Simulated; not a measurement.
# Rb2PbCl6, r2SCAN: a self-consistent calculation at fixed positions

Program: an electronic-structure code (development build), plane waves with its own PAW datasets. The cell matches entry 1541551 of the Crystallography Open Database, at 0.994 times its volume per atom.

## Input

Lengths are in Å, energies in eV and positions fractional. Keys for the starting density, mixing and convergence are left out.

```yaml
crystal:
  lattice:
    - [0.0, 5.097826, 5.097826]
    - [5.097826, 0.0, 5.097826]
    - [5.097826, 5.097826, 0.0]
  atoms:
    - { symbol: Rb, position: [0.25, 0.25, 0.25] }
    - { symbol: Rb, position: [0.75, 0.75, 0.75] }
    - { symbol: Pb, position: [0.0, 0.0, 0.0] }
    - { symbol: Cl, position: [0.76, 0.24, 0.24] }
    - { symbol: Cl, position: [0.24, 0.76, 0.24] }
    - { symbol: Cl, position: [0.24, 0.76, 0.76] }
    - { symbol: Cl, position: [0.76, 0.24, 0.76] }
    - { symbol: Cl, position: [0.24, 0.24, 0.76] }
    - { symbol: Cl, position: [0.76, 0.76, 0.24] }
kpoints:
  mp_grid: { grid: [3, 3, 3], shift: [0.0, 0.0, 0.0] }
magnetization:
  spin_polarized: false
scf:
  occupations: { method: methfessel_paxton, width: 0.0563 }
  lower_state_search: "off"
hamiltonian:
  pseudopotentials: { kind: paw }
  xc: r2scan
basis:
  ecutwfc: 500
```

## Result

- Free energy: -24991.7534 eV per cell, -2776.8615 eV per atom (its zero depends on the PAW datasets)
- Energy extrapolated to zero smearing: -24991.7534 eV per cell
- Valence electrons: 74
- k-points at the start of the run: 4
- Spin: not polarised

Electrons near each atom are the smooth valence density's integral over a sphere (radii in Å: Rb 1.40, Pb 1.40, Cl 1.28). The spheres may overlap, only waves up to 11 Å⁻¹ are summed, and the values aren't ionic charges.

| Atom | Electrons |
|---|---|
| Rb 1 | 7.44 |
| Rb 2 | 7.44 |
| Pb 3 | 12.15 |
| Cl 4 | 6.25 |
| Cl 5 | 6.25 |
| Cl 6 | 6.25 |
| Cl 7 | 6.25 |
| Cl 8 | 6.25 |
| Cl 9 | 6.25 |

Long-wave Fourier components of the smooth valence density, as its integral over the cell times exp(-iG·r), in electrons:

| h k l | d, Å | Re | Im |
|---|---|---|---|
| 0 0 1 | 5.886 | 13.6 | 0.00 |
| 0 1 0 | 5.886 | 13.6 | 0.00 |
| 1 0 0 | 5.886 | 13.6 | 0.00 |
| 1 1 1 | 5.886 | 13.6 | 0.00 |
| 0 1 1 | 5.098 | 8.86 | 0.00 |
| 1 0 1 | 5.098 | 8.86 | 0.00 |
| 1 1 0 | 5.098 | 8.86 | 0.00 |
| 0 1 -1 | 3.605 | 10.1 | 0.00 |
| 1 0 -1 | 3.605 | 10.1 | 0.00 |
| 1 1 2 | 3.605 | 10.1 | 0.00 |
| 1 2 1 | 3.605 | 10.1 | 0.00 |
| 1 -1 0 | 3.605 | 10.1 | 0.00 |
| 2 1 1 | 3.605 | 10.1 | 0.00 |
| 0 1 2 | 3.074 | 7.12 | 0.00 |

This state isn't known to be the ground state.
